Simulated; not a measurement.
# Na2V2F4O4, a composed functional +U: a self-consistent calculation at fixed positions

Program: an electronic-structure code (development build), plane waves with its own PAW datasets. The cell matches entry 1000373 of the Crystallography Open Database, at 1.000 times its volume per atom.

## Input

Lengths are in Å, energies in eV and positions fractional. Keys for the starting density, mixing and convergence are left out.

```yaml
crystal:
  lattice:
    - [6.399, 0.0, 0.0]
    - [0.0, 3.59, 0.0]
    - [-2.50369, 0.0, 6.772]
  atoms:
    - { symbol: Na, position: [0.6349, 0.7429, 0.2086] }
    - { symbol: Na, position: [0.3651, 0.2429, 0.7914] }
    - { symbol: V, position: [0.1387, 0.25, 0.2157] }
    - { symbol: V, position: [0.8613, 0.75, 0.7843] }
    - { symbol: F, position: [0.6214, 0.7366, 0.8816] }
    - { symbol: F, position: [0.3786, 0.2366, 0.1184] }
    - { symbol: F, position: [0.1391, 0.7272, 0.7577] }
    - { symbol: F, position: [0.8609, 0.2272, 0.2423] }
    - { symbol: O, position: [0.9052, 0.2321, 0.8573] }
    - { symbol: O, position: [0.0948, 0.7321, 0.1427] }
    - { symbol: O, position: [0.7135, 0.7521, 0.5572] }
    - { symbol: O, position: [0.2865, 0.2521, 0.4428] }
kpoints:
  mp_grid: { grid: [3, 5, 3], shift: [0.5, 0.0, 0.0] }
magnetization:
  spin_polarized: false
scf:
  occupations: { method: fermi_dirac, width: 0.087 }
  lower_state_search: "off"
hamiltonian:
  pseudopotentials: { kind: paw }
  xc: { exchange: r2scan, correlation: pbe }
  hubbard:
    projectors: all-electron-ortho-atomic
    sites: [{ species: V, l: d, u_eff: 1.45 }]
basis:
  ecutwfc: 500
```

## Result

- Free energy: -14332.9508 eV per cell, -1194.4126 eV per atom (its zero depends on the PAW datasets)
- Energy extrapolated to zero smearing: -14332.9508 eV per cell
- Valence electrons: 96
- k-points at the start of the run: 15
- Spin: not polarised

Electrons near each atom are the smooth valence density's integral over a sphere (radii in Å: Na 1.40, V 1.40, F 0.96, O 0.95). The spheres may overlap, only waves up to 11 Å⁻¹ are summed, and the values aren't ionic charges.

| Atom | Electrons |
|---|---|
| Na 1 | 8.35 |
| Na 2 | 8.35 |
| V 3 | 14.26 |
| V 4 | 14.26 |
| F 5 | 6.78 |
| F 6 | 6.78 |
| F 7 | 6.78 |
| F 8 | 6.78 |
| O 9 | 5.77 |
| O 10 | 5.77 |
| O 11 | 5.76 |
| O 12 | 5.76 |

Eigenvalues of the Hubbard occupation matrices (for one spin):

- V 3 3d: 0.21 0.30 0.31 0.33 0.39
- V 4 3d: 0.21 0.30 0.31 0.33 0.39

Long-wave Fourier components of the smooth valence density, as its integral over the cell times exp(-iG·r), in electrons:

| h k l | d, Å | Re | Im |
|---|---|---|---|
| 0 0 1 | 6.772 | 16.1 | 0.00 |
| 1 0 0 | 6.002 | 9.34 | 0.00 |
| 1 0 -1 | 5.547 | 11.3 | 0.00 |
| 1 0 1 | 3.874 | -6.41 | 0.00 |
| 1 0 -2 | 3.517 | -7.30 | 0.00 |
| 0 0 2 | 3.386 | -33.5 | 0.00 |
| 2 0 -1 | 3.183 | 24.8 | 0.00 |
| 0 1 1 | 3.172 | -18.0 | -0.78 |
| 0 1 -1 | 3.172 | 18.0 | 0.78 |
| 1 1 0 | 3.081 | -25.5 | 0.86 |
| 1 -1 0 | 3.081 | 25.5 | 0.86 |
| 1 1 -1 | 3.014 | 14.6 | -0.01 |
| 1 -1 -1 | 3.014 | -14.6 | -0.01 |
| 2 0 0 | 3.001 | -10.7 | 0.00 |

This state isn't known to be the ground state.
